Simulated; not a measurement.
# Pt4In2Sr4, r2SCAN: a self-consistent calculation at fixed positions

Program: an electronic-structure code (development build), plane waves with its own PAW datasets. The cell is a known structure type with other elements put in, at an estimated volume, with no exact symmetry. It was generated, and needn't be a real material.

## Input

Lengths are in Å, energies in eV and positions fractional. Keys for the starting density, mixing and convergence are left out.

```yaml
crystal:
  lattice:
    - [4.90669532, 2.92893652, -0.08124599]
    - [4.9660462, -3.03067631, 0.12279251]
    - [1.78622591, 0.25664327, -7.88126209]
  atoms:
    - { symbol: Pt, position: [0.28227, 0.997043, 0.976949] }
    - { symbol: Pt, position: [0.980832, 0.658881, 0.497394] }
    - { symbol: Pt, position: [0.709421, 0.96343, 0.017532] }
    - { symbol: Pt, position: [0.108353, 0.262281, 0.457533] }
    - { symbol: In, position: [0.081462, 0.854926, 0.751803] }
    - { symbol: In, position: [0.857054, 0.098957, 0.283536] }
    - { symbol: Sr, position: [0.468703, 0.246506, 0.60344] }
    - { symbol: Sr, position: [0.823495, 0.480975, 0.854597] }
    - { symbol: Sr, position: [0.531214, 0.75684, 0.343641] }
    - { symbol: Sr, position: [0.184901, 0.466936, 0.143493] }
kpoints:
  mp_grid: { grid: [4, 4, 3], shift: [0.0, 0.5, 0.5] }
magnetization:
  spin_polarized: false
scf:
  occupations: { method: fermi_dirac }
  lower_state_search: "off"
hamiltonian:
  pseudopotentials: { kind: paw }
  xc: r2scan
basis:
  ecutwfc: 500
```

## Result

- Free energy: -75594.6304 eV per cell, -7559.4630 eV per atom (its zero depends on the PAW datasets)
- Energy extrapolated to zero smearing: -75594.5610 eV per cell
- Valence electrons: 138
- k-points at the start of the run: 24
- Spin: not polarised

Electrons near each atom are the smooth valence density's integral over a sphere (radii in Å: Pt 1.40, In 1.40, Sr 1.40). The spheres may overlap, only waves up to 11 Å⁻¹ are summed, and the values aren't ionic charges.

| Atom | Electrons |
|---|---|
| Pt 1 | 17.11 |
| Pt 2 | 17.65 |
| Pt 3 | 17.20 |
| Pt 4 | 17.71 |
| In 5 | 11.64 |
| In 6 | 11.65 |
| Sr 7 | 8.29 |
| Sr 8 | 8.14 |
| Sr 9 | 8.21 |
| Sr 10 | 8.23 |

Long-wave Fourier components of the smooth valence density, as its integral over the cell times exp(-iG·r), in electrons:

| h k l | d, Å | Re | Im |
|---|---|---|---|
| 0 0 1 | 7.875 | -3.06 | -5.77 |
| 0 1 0 | 5.142 | 21.8 | 1.19 |
| 1 0 0 | 4.984 | 27.2 | -4.96 |
| 1 1 0 | 4.817 | -19.5 | 5.20 |
| 1 0 1 | 4.579 | -14.2 | 6.60 |
| 1 1 1 | 4.578 | 5.37 | -0.35 |
| 0 1 1 | 4.422 | 19.0 | 5.64 |
| 0 1 -1 | 4.197 | 33.6 | 7.69 |
| 0 0 2 | 3.937 | 29.3 | 11.9 |
| 1 0 -1 | 3.920 | -25.0 | 3.91 |
| 1 1 -1 | 3.760 | 5.71 | -8.54 |
| 1 1 2 | 3.438 | -8.56 | -0.10 |
| 1 0 2 | 3.383 | -1.70 | 0.17 |
| 0 1 2 | 3.216 | 4.65 | 0.65 |

This state isn't known to be the ground state.
